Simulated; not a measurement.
# Pt8In15, PBE: a self-consistent calculation at fixed positions

Program: an electronic-structure code (development build), plane waves with its own PAW datasets. The cell is a crystal's, with a point defect. It was generated, and needn't be a real material.

## Input

Lengths are in Å, energies in eV and positions fractional. Keys for the starting density, mixing and convergence are left out.

```yaml
crystal:
  lattice:
    - [-0.016844, 6.183224, 6.158314]
    - [6.207302, -0.031138, 6.172608]
    - [6.215838, 6.206054, -0.039674]
  atoms:
    - { symbol: Pt, position: [0.986143, 0.996032, 0.005528] }
    - { symbol: Pt, position: [0.010903, 0.999299, 0.49406] }
    - { symbol: Pt, position: [0.02514, 0.489302, 0.996637] }
    - { symbol: Pt, position: [0.011867, 0.502906, 0.490384] }
    - { symbol: Pt, position: [0.486298, 0.006034, 0.014121] }
    - { symbol: Pt, position: [0.508115, 0.998526, 0.487016] }
    - { symbol: Pt, position: [0.492531, 0.486761, 0.98792] }
    - { symbol: Pt, position: [0.509431, 0.492146, 0.513413] }
    - { symbol: In, position: [0.126456, 0.11591, 0.107845] }
    - { symbol: In, position: [0.138362, 0.145626, 0.603529] }
    - { symbol: In, position: [0.103178, 0.627842, 0.135352] }
    - { symbol: In, position: [0.123809, 0.627823, 0.629073] }
    - { symbol: In, position: [0.63178, 0.140086, 0.134129] }
    - { symbol: In, position: [0.616333, 0.141357, 0.627836] }
    - { symbol: In, position: [0.634093, 0.628512, 0.121727] }
    - { symbol: In, position: [0.636233, 0.638501, 0.618164] }
    - { symbol: In, position: [0.362829, 0.387056, 0.357067] }
    - { symbol: In, position: [0.390938, 0.378782, 0.870218] }
    - { symbol: In, position: [0.396752, 0.866216, 0.854752] }
    - { symbol: In, position: [0.863144, 0.376862, 0.391272] }
    - { symbol: In, position: [0.878413, 0.381412, 0.860189] }
    - { symbol: In, position: [0.874432, 0.883008, 0.362619] }
    - { symbol: In, position: [0.875979, 0.870437, 0.872042] }
kpoints:
  mp_grid: { grid: [3, 3, 3], shift: [0.5, 0.0, 0.0] }
magnetization:
  spin_polarized: false
scf:
  occupations: { method: fermi_dirac, width: 0.0113 }
  lower_state_search: "off"
hamiltonian:
  pseudopotentials: { kind: paw }
  xc: pbe
basis:
  ecutwfc: 420
```

## Result

- Free energy: -184156.3629 eV per cell, -8006.7984 eV per atom (its zero depends on the PAW datasets)
- Energy extrapolated to zero smearing: -184156.3613 eV per cell
- Valence electrons: 339
- k-points at the start of the run: 14
- Spin: not polarised

Electrons near each atom are the smooth valence density's integral over a sphere (radii in Å: Pt 1.40, In 1.40). The spheres may overlap, only waves up to 11 Å⁻¹ are summed, and the values aren't ionic charges.

| Atom | Electrons |
|---|---|
| Pt 1 | 17.30 |
| Pt 2 | 17.08 |
| Pt 3 | 17.25 |
| Pt 4 | 17.42 |
| Pt 5 | 17.09 |
| Pt 6 | 17.24 |
| Pt 7 | 17.40 |
| Pt 8 | 17.23 |
| In 9 | 11.68 |
| In 10 | 11.66 |
| In 11 | 11.79 |
| In 12 | 11.64 |
| In 13 | 11.81 |
| In 14 | 11.62 |
| In 15 | 11.52 |
| In 16 | 11.73 |
| In 17 | 11.71 |
| In 18 | 11.95 |
| In 19 | 11.59 |
| In 20 | 11.71 |
| In 21 | 11.65 |
| In 22 | 11.74 |
| In 23 | 11.62 |

Long-wave Fourier components of the smooth valence density, as its integral over the cell times exp(-iG·r), in electrons:

| h k l | d, Å | Re | Im |
|---|---|---|---|
| 0 0 1 | 7.192 | 5.70 | 6.58 |
| 0 1 0 | 7.179 | -10.7 | -10.5 |
| 1 0 0 | 7.157 | 7.65 | 7.50 |
| 1 1 1 | 7.131 | 13.0 | 0.24 |
| 0 1 1 | 6.220 | 0.87 | 2.91 |
| 1 0 1 | 6.210 | -0.38 | -15.6 |
| 1 1 0 | 6.185 | -2.94 | 16.8 |
| 0 1 -1 | 4.402 | 9.77 | 5.91 |
| 1 -1 0 | 4.398 | 10.3 | -1.58 |
| 1 0 -1 | 4.395 | -9.29 | 2.97 |
| 1 1 2 | 4.392 | -10.2 | -5.14 |
| 1 2 1 | 4.377 | 10.0 | -7.21 |
| 2 1 1 | 4.363 | -9.03 | -0.69 |
| 0 1 2 | 3.754 | 6.22 | -14.2 |

This state isn't known to be the ground state.
